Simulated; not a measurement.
# I3HCe, a composed functional: a self-consistent calculation at fixed positions

Program: an electronic-structure code (development build), plane waves with its own PAW datasets. The cell is a known structure type with other elements put in, at an estimated volume. It was generated, and needn't be a real material.

## Input

Lengths are in Å, energies in eV and positions fractional. Keys for the starting density, mixing and convergence are left out.

```yaml
crystal:
  lattice:
    - [5.28029349, 0.0, 0.0]
    - [0.0, 5.28029349, 0.0]
    - [0.0, 0.0, 5.28029349]
  atoms:
    - { symbol: I, position: [0.5, 0.5, 0.0] }
    - { symbol: I, position: [0.0, 0.5, 0.5] }
    - { symbol: I, position: [0.5, 0.0, 0.5] }
    - { symbol: H, position: [0.5, 0.5, 0.5] }
    - { symbol: Ce, position: [0.0, 0.0, 0.0] }
kpoints:
  mp_grid: { grid: [4, 4, 4], shift: [0.5, 0.5, 0.5] }
magnetization:
  spin_polarized: false
scf:
  occupations: { method: fermi_dirac }
  lower_state_search: "off"
hamiltonian:
  pseudopotentials: { kind: paw }
  xc: { exchange: { b88: 0.5, slater: 0.5 }, correlation: pbe }
basis:
  ecutwfc: 420
```

## Result

- Free energy: -28727.6456 eV per cell, -5745.5291 eV per atom (its zero depends on the PAW datasets)
- Energy extrapolated to zero smearing: -28727.4013 eV per cell
- Valence electrons: 64
- k-points at the start of the run: 4
- Spin: not polarised

Electrons near each atom are the smooth valence density's integral over a sphere (radii in Å: I 1.40, H 0.66, Ce 1.40). The spheres may overlap, only waves up to 11 Å⁻¹ are summed, and the values aren't ionic charges.

| Atom | Electrons |
|---|---|
| I 1 | 15.04 |
| I 2 | 15.04 |
| I 3 | 15.04 |
| H 4 | 0.42 |
| Ce 5 | 9.12 |

Long-wave Fourier components of the smooth valence density, as its integral over the cell times exp(-iG·r), in electrons:

| h k l | d, Å | Re | Im |
|---|---|---|---|
| 0 0 1 | 5.280 | -6.75 | 0.00 |
| 0 1 0 | 5.280 | -6.75 | 0.00 |
| 1 0 0 | 5.280 | -6.75 | 0.00 |
| 0 1 1 | 3.734 | -5.07 | 0.00 |
| 0 1 -1 | 3.734 | -5.07 | 0.00 |
| 1 0 1 | 3.734 | -5.07 | 0.00 |
| 1 0 -1 | 3.734 | -5.07 | 0.00 |
| 1 1 0 | 3.734 | -5.07 | 0.00 |
| 1 -1 0 | 3.734 | -5.07 | 0.00 |
| 1 1 1 | 3.049 | 34.9 | 0.00 |
| 1 1 -1 | 3.049 | 34.9 | 0.00 |
| 1 -1 1 | 3.049 | 34.9 | 0.00 |
| 1 -1 -1 | 3.049 | 34.9 | 0.00 |
| 0 0 2 | 2.640 | 31.0 | 0.00 |

This state isn't known to be the ground state.
